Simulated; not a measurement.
# Ge2LuRh2, a composed functional: a self-consistent calculation at fixed positions

Program: an electronic-structure code (development build), plane waves with its own PAW datasets. The cell is a known structure type with other elements put in, at an estimated volume. It was generated, and needn't be a real material.

## Input

Lengths are in Å, energies in eV and positions fractional. Keys for the starting density, mixing and convergence are left out.

```yaml
crystal:
  lattice:
    - [0.0, 4.078016, 0.0]
    - [4.078016, 0.0, 0.0]
    - [2.039008, 2.039008, -5.004607]
  atoms:
    - { symbol: Ge, position: [0.362, 0.362, 0.276] }
    - { symbol: Ge, position: [0.638, 0.638, 0.724] }
    - { symbol: Lu, position: [0.0, 0.0, 0.0] }
    - { symbol: Rh, position: [0.75, 0.25, 0.5] }
    - { symbol: Rh, position: [0.25, 0.75, 0.5] }
kpoints:
  mp_grid: { grid: [3, 3, 3], shift: [0, 0, 0] }
magnetization:
  spin_polarized: false
scf:
  occupations: { method: fermi_dirac }
hamiltonian:
  pseudopotentials: { kind: paw }
  xc:
    exchange: pbe
    correlation: pbe
    exx: { coeff: 0.141, omega: 0.21 }
basis:
  ecutwfc: 420
```

## Result

The hybrid ran on the mesh above. Its free energy and density were then corrected to a 5×5×4 mesh, by adding the change that a PBE run showed between the two meshes.

- Free energy: -36134.9230 eV per cell, -7226.9846 eV per atom (its zero depends on the PAW datasets)
- Valence electrons: 87
- k-points at the start of the run: 6
- Spin: not polarised

Electrons near each atom are the smooth valence density's integral over a sphere (radii in Å: Ge 1.40, Lu 1.40, Rh 1.40). The spheres may overlap, only waves up to 11 Å⁻¹ are summed, and the values aren't ionic charges.

| Atom | Electrons |
|---|---|
| Ge 1 | 13.71 |
| Ge 2 | 13.71 |
| Lu 3 | 22.80 |
| Rh 4 | 16.76 |
| Rh 5 | 16.76 |

Long-wave Fourier components of the smooth valence density, as the integral over the cell of the density times exp(-iG·r), in electrons:

| h k l | d, Å | Re | Im |
|---|---|---|---|
| 0 0 1 | 5.005 | -11.2 | 0.00 |
| 0 1 0 | 3.777 | 5.19 | 0.00 |
| 0 1 1 | 3.777 | 5.19 | 0.00 |
| 1 0 0 | 3.777 | 5.19 | 0.00 |
| 1 0 1 | 3.777 | 5.19 | 0.00 |
| 1 1 1 | 2.884 | 14.8 | 0.00 |
| 1 -1 0 | 2.884 | 14.8 | 0.00 |
| 0 1 2 | 2.582 | 30.7 | 0.00 |
| 0 1 -1 | 2.582 | 30.7 | 0.00 |
| 1 0 2 | 2.582 | 30.7 | 0.00 |
| 1 0 -1 | 2.582 | 30.7 | 0.00 |
| 0 0 2 | 2.502 | 16.6 | 0.00 |
| 1 1 0 | 2.498 | 30.3 | 0.00 |
| 1 1 2 | 2.498 | 30.3 | 0.00 |

This state isn't known to be the ground state.
